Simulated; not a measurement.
# Sn3Co2, LDA: a self-consistent calculation at fixed positions

Program: an electronic-structure code (development build), plane waves with its own PAW datasets. The cell is a known structure type with other elements put in, then strained and with its atoms displaced. It was generated, and needn't be a real material.

## Input

Lengths are in Å, energies in eV and positions fractional. Keys for the starting density, mixing and convergence are left out.

```yaml
crystal:
  lattice:
    - [0.033003, 3.87857, -0.002532]
    - [3.790418, 0.033003, -0.026608]
    - [1.952422, 1.959661, -5.814633]
  atoms:
    - { symbol: Sn, position: [0.362101, 0.363135, 0.321308] }
    - { symbol: Sn, position: [0.6719, 0.61769, 0.715853] }
    - { symbol: Sn, position: [0.989027, 0.976002, 0.995745] }
    - { symbol: Co, position: [0.746672, 0.267935, 0.500711], spin: 3, spin_axis: [-0.90477, -0.37013, 0.21069] }
    - { symbol: Co, position: [0.227891, 0.684865, 0.522848], spin: 3, spin_axis: [0.2478, -0.67702, -0.69299] }
kpoints:
  mp_grid: { grid: [5, 5, 3], shift: [0.0, 0.5, 0.5] }
magnetization:
  noncollinear: true
  spin_orbit: false
scf:
  occupations: { method: cold, width: 0.0504 }
hamiltonian:
  pseudopotentials: { kind: paw }
  xc: lda
basis:
  ecutwfc: 420
```

## Result

- Free energy: -27758.8353 eV per cell, -5551.7671 eV per atom (its zero depends on the PAW datasets)
- Energy extrapolated to zero smearing: -27758.8358 eV per cell
- Valence electrons: 76
- k-points at the start of the run: 38
- Spin: spinor wavefunctions, with every site's spin moment under 0.01 μB

Electrons near each atom are the smooth valence density's integral over a sphere (radii in Å: Sn 1.40, Co 1.39). The spheres may overlap, only waves up to 11 Å⁻¹ are summed, and the values aren't ionic charges.

| Atom | Electrons |
|---|---|
| Sn 1 | 13.34 |
| Sn 2 | 13.10 |
| Sn 3 | 12.14 |
| Co 4 | 17.80 |
| Co 5 | 17.99 |

Long-wave Fourier components of the smooth valence density, as its integral over the cell times exp(-iG·r), in electrons:

| h k l | d, Å | Re | Im |
|---|---|---|---|
| 0 0 1 | 5.800 | -27.0 | 3.50 |
| 1 0 1 | 3.679 | -1.39 | 3.43 |
| 1 0 0 | 3.677 | 0.45 | 1.92 |
| 0 1 1 | 3.617 | 6.04 | 2.51 |
| 0 1 0 | 3.587 | -10.9 | -0.43 |
| 0 0 2 | 2.900 | 20.2 | -0.32 |
| 1 0 2 | 2.740 | 19.0 | -3.76 |
| 1 0 -1 | 2.736 | 18.9 | -0.01 |
| 1 1 1 | 2.734 | -1.23 | -4.25 |
| 0 1 2 | 2.726 | 18.9 | -1.04 |
| 0 1 -1 | 2.688 | 28.1 | 4.98 |
| 1 -1 0 | 2.687 | -1.76 | -1.43 |
| 1 1 2 | 2.483 | 23.0 | 5.32 |
| 1 1 0 | 2.463 | 24.7 | 6.47 |

This state isn't known to be the ground state.
